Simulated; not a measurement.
# Ru4Hg4, a composed functional: a self-consistent calculation at fixed positions

Program: an electronic-structure code (development build), plane waves with its own PAW datasets. The cell is a known structure type with other elements put in, at an estimated volume. It was generated, and needn't be a real material.

## Input

Lengths are in Å, energies in eV and positions fractional. Keys for the starting density, mixing and convergence are left out.

```yaml
crystal:
  lattice:
    - [6.68550813, 0.0, 0.0]
    - [0.0, 6.16867625, 0.0]
    - [0.0, 0.0, 3.74568927]
  atoms:
    - { symbol: Ru, position: [0.19, 0.01, 0.25] }
    - { symbol: Ru, position: [0.81, 0.99, 0.75] }
    - { symbol: Ru, position: [0.69, 0.49, 0.75] }
    - { symbol: Ru, position: [0.31, 0.51, 0.25] }
    - { symbol: Hg, position: [0.58, 0.2, 0.25] }
    - { symbol: Hg, position: [0.42, 0.8, 0.75] }
    - { symbol: Hg, position: [0.08, 0.3, 0.75] }
    - { symbol: Hg, position: [0.92, 0.7, 0.25] }
kpoints:
  mp_grid: { grid: [3, 3, 5], shift: [0.5, 0.5, 0.0] }
magnetization:
  spin_polarized: false
scf:
  occupations: { method: gaussian, width: 0.1296 }
  lower_state_search: "off"
hamiltonian:
  pseudopotentials: { kind: paw }
  xc: { exchange: { b88: 0.15, pbe: 0.85 }, correlation: lyp }
basis:
  ecutwfc: 420
```

## Result

- Free energy: -78726.0564 eV per cell, -9840.7571 eV per atom (its zero depends on the PAW datasets)
- Energy extrapolated to zero smearing: -78725.9957 eV per cell
- Valence electrons: 144
- k-points at the start of the run: 12
- Spin: not polarised

Electrons near each atom are the smooth valence density's integral over a sphere (radii in Å: Ru 1.40, Hg 1.40). The spheres may overlap, only waves up to 11 Å⁻¹ are summed, and the values aren't ionic charges.

| Atom | Electrons |
|---|---|
| Ru 1 | 14.98 |
| Ru 2 | 14.98 |
| Ru 3 | 14.98 |
| Ru 4 | 14.98 |
| Hg 5 | 18.81 |
| Hg 6 | 18.81 |
| Hg 7 | 18.81 |
| Hg 8 | 18.81 |

Long-wave Fourier components of the smooth valence density, as its integral over the cell times exp(-iG·r), in electrons:

| h k l | d, Å | Re | Im |
|---|---|---|---|
| 1 1 0 | 4.534 | 1.29 | 0.00 |
| 1 -1 0 | 4.534 | 1.29 | 0.00 |
| 2 0 0 | 3.343 | -1.76 | 0.00 |
| 1 0 1 | 3.268 | -12.9 | 0.00 |
| 1 0 -1 | 3.268 | 12.9 | 0.00 |
| 0 2 0 | 3.084 | -2.12 | 0.00 |
| 2 1 0 | 2.939 | -41.0 | 0.00 |
| 2 -1 0 | 2.939 | 41.0 | 0.00 |
| 1 1 1 | 2.888 | 39.3 | 0.00 |
| 1 1 -1 | 2.888 | -39.3 | 0.00 |
| 1 -1 1 | 2.888 | -39.3 | 0.00 |
| 1 -1 -1 | 2.888 | 39.3 | 0.00 |
| 1 2 0 | 2.801 | 9.13 | 0.00 |
| 1 -2 0 | 2.801 | -9.13 | 0.00 |

This state isn't known to be the ground state.
